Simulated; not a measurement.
# S2MoCr, PBE with spin-orbit coupling: a self-consistent calculation at fixed positions

Program: an electronic-structure code (development build), plane waves with its own PAW datasets. The cell is a known structure type with other elements put in, at an estimated volume. It was generated, and needn't be a real material.

## Input

Lengths are in Å, energies in eV and positions fractional. Keys for the starting density, mixing and convergence are left out.

```yaml
crystal:
  lattice:
    - [3.37702202, 0.0, 0.0]
    - [-1.68851101, 2.92458753, 0.0]
    - [-1.68851101, 0.97486284, 6.27619033]
  atoms:
    - { symbol: S, position: [0.264, 0.736, 0.792] }
    - { symbol: S, position: [0.736, 0.264, 0.208] }
    - { symbol: Mo, position: [0.5, 0.5, 0.5], spin: 2, spin_axis: [1.0, 0.0, 0.0] }
    - { symbol: Cr, position: [0.0, 0.0, 0.0], spin: 3, spin_axis: [1.0, 0.0, 0.0] }
kpoints:
  mp_grid: { grid: [6, 6, 3], shift: [0.5, 0.5, 0.0] }
magnetization:
  noncollinear: true
  spin_orbit: true
scf:
  occupations: { method: fermi_dirac, width: 0.0118 }
hamiltonian:
  pseudopotentials: { kind: paw_fr }
  xc: pbe
basis:
  ecutwfc: 420
```

## Result

- Free energy: -10139.2897 eV per cell, -2534.8224 eV per atom (its zero depends on the PAW datasets)
- Energy extrapolated to zero smearing: -10139.2890 eV per cell
- Valence electrons: 40
- k-points at the start of the run: 54
- Spin: spinor wavefunctions
- Total spin moment of the cell: about (-0.8, 0.5, 3.9) μB

Electrons near each atom are the smooth valence density's integral over a sphere (radii in Å: S 1.32, Mo 1.40, Cr 1.40). The spheres may overlap, only waves up to 11 Å⁻¹ are summed, and the values aren't ionic charges. The spin moments are the program's own, under a smooth weight round each atom that overlaps its neighbours', so an atom can show some of a neighbour's spin and they needn't add up to the total.

| Atom | Electrons | Spin moment (x, y, z), μB |
|---|---|---|
| S 1 | 5.61 | -0.02, 0.01, 0.12 |
| S 2 | 5.61 | -0.02, 0.01, 0.12 |
| Mo 3 | 12.36 | -0.11, 0.06, 0.54 |
| Cr 4 | 13.73 | -0.55, 0.33, 2.68 |

Long-wave Fourier components of the smooth valence density, as its integral over the cell times exp(-iG·r), in electrons:

| h k l | d, Å | Re | Im |
|---|---|---|---|
| 0 0 1 | 6.276 | 3.15 | 0.00 |
| 0 0 2 | 3.138 | 12.9 | 0.00 |
| 0 1 0 | 2.890 | 1.37 | 0.00 |
| 1 0 0 | 2.890 | 1.37 | 0.00 |
| 1 -1 -1 | 2.890 | 1.38 | 0.00 |
| 0 1 1 | 2.793 | 11.6 | 0.00 |
| 1 0 -1 | 2.793 | 11.6 | 0.00 |
| 1 -1 0 | 2.793 | 11.5 | 0.00 |
| 0 1 -1 | 2.484 | 17.6 | 0.00 |
| 1 -1 -2 | 2.484 | 17.5 | 0.00 |
| 1 0 1 | 2.484 | 17.6 | 0.00 |
| 0 1 2 | 2.310 | 0.87 | 0.00 |
| 1 0 -2 | 2.310 | 0.87 | 0.00 |
| 1 -1 1 | 2.310 | 0.87 | 0.00 |

This state isn't known to be the ground state.
